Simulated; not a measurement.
# IrCd2Na3Au6, r2SCAN: a self-consistent calculation at fixed positions

Program: an electronic-structure code (development build), plane waves with its own PAW datasets. The cell is a known structure type with other elements put in, then strained and with its atoms displaced. It was generated, and needn't be a real material.

## Input

Lengths are in Å, energies in eV and positions fractional. Keys for the starting density, mixing and convergence are left out.

```yaml
crystal:
  lattice:
    - [3.242523, 5.625705, 0.206567]
    - [3.196763, -5.599217, -0.176441]
    - [2.178727, -0.200282, -6.14067]
  atoms:
    - { symbol: Ir, position: [0.983461, 0.002977, 0.011891] }
    - { symbol: Cd, position: [0.657511, 0.320776, 0.000359] }
    - { symbol: Cd, position: [0.328505, 0.655174, 0.991887] }
    - { symbol: Na, position: [0.492476, 0.493219, 0.497687] }
    - { symbol: Na, position: [0.813536, 0.182171, 0.505479] }
    - { symbol: Na, position: [0.159983, 0.84338, 0.487903] }
    - { symbol: Au, position: [0.652154, 0.920561, 0.239418] }
    - { symbol: Au, position: [0.06942, 0.348192, 0.799927] }
    - { symbol: Au, position: [0.358235, 0.064208, 0.790727] }
    - { symbol: Au, position: [0.925764, 0.652733, 0.209118] }
    - { symbol: Au, position: [0.786604, 0.797803, 0.788078] }
    - { symbol: Au, position: [0.206846, 0.20844, 0.20984] }
kpoints:
  mp_grid: { grid: [4, 4, 3], shift: [0.5, 0.0, 0.5] }
magnetization:
  spin_polarized: false
scf:
  occupations: { method: fermi_dirac }
  lower_state_search: "off"
hamiltonian:
  pseudopotentials: { kind: paw }
  xc: r2scan
basis:
  ecutwfc: 500
```

## Result

- Free energy: -111919.9671 eV per cell, -9326.6639 eV per atom (its zero depends on the PAW datasets)
- Energy extrapolated to zero smearing: -111919.8724 eV per cell
- Valence electrons: 198
- k-points at the start of the run: 24
- Spin: not polarised

Electrons near each atom are the smooth valence density's integral over a sphere (radii in Å: Ir 1.40, Cd 1.40, Na 1.40, Au 1.40). The spheres may overlap, only waves up to 11 Å⁻¹ are summed, and the values aren't ionic charges.

| Atom | Electrons |
|---|---|
| Ir 1 | 18.09 |
| Cd 2 | 18.93 |
| Cd 3 | 19.00 |
| Na 4 | 8.61 |
| Na 5 | 8.56 |
| Na 6 | 8.61 |
| Au 7 | 18.31 |
| Au 8 | 18.54 |
| Au 9 | 18.12 |
| Au 10 | 18.39 |
| Au 11 | 18.25 |
| Au 12 | 18.41 |

Long-wave Fourier components of the smooth valence density, as its integral over the cell times exp(-iG·r), in electrons:

| h k l | d, Å | Re | Im |
|---|---|---|---|
| 0 0 1 | 6.140 | 49.1 | -1.40 |
| 1 -1 0 | 5.603 | 17.4 | 2.63 |
| 1 0 0 | 5.411 | 13.4 | 2.20 |
| 0 1 0 | 5.275 | 16.1 | -1.24 |
| 0 1 1 | 4.836 | 7.49 | -3.25 |
| 1 0 1 | 4.718 | 11.8 | -4.82 |
| 1 -1 -1 | 4.286 | 4.02 | 5.82 |
| 1 -1 1 | 4.005 | 0.31 | -2.21 |
| 1 0 -1 | 3.617 | -4.62 | 0.35 |
| 0 1 -1 | 3.488 | -9.14 | -1.55 |
| 2 -1 0 | 3.226 | 14.6 | 1.49 |
| 1 1 1 | 3.172 | 13.3 | 2.26 |
| 1 -2 0 | 3.140 | 14.1 | -5.20 |
| 0 1 2 | 3.122 | -17.9 | -3.08 |

This state isn't known to be the ground state.
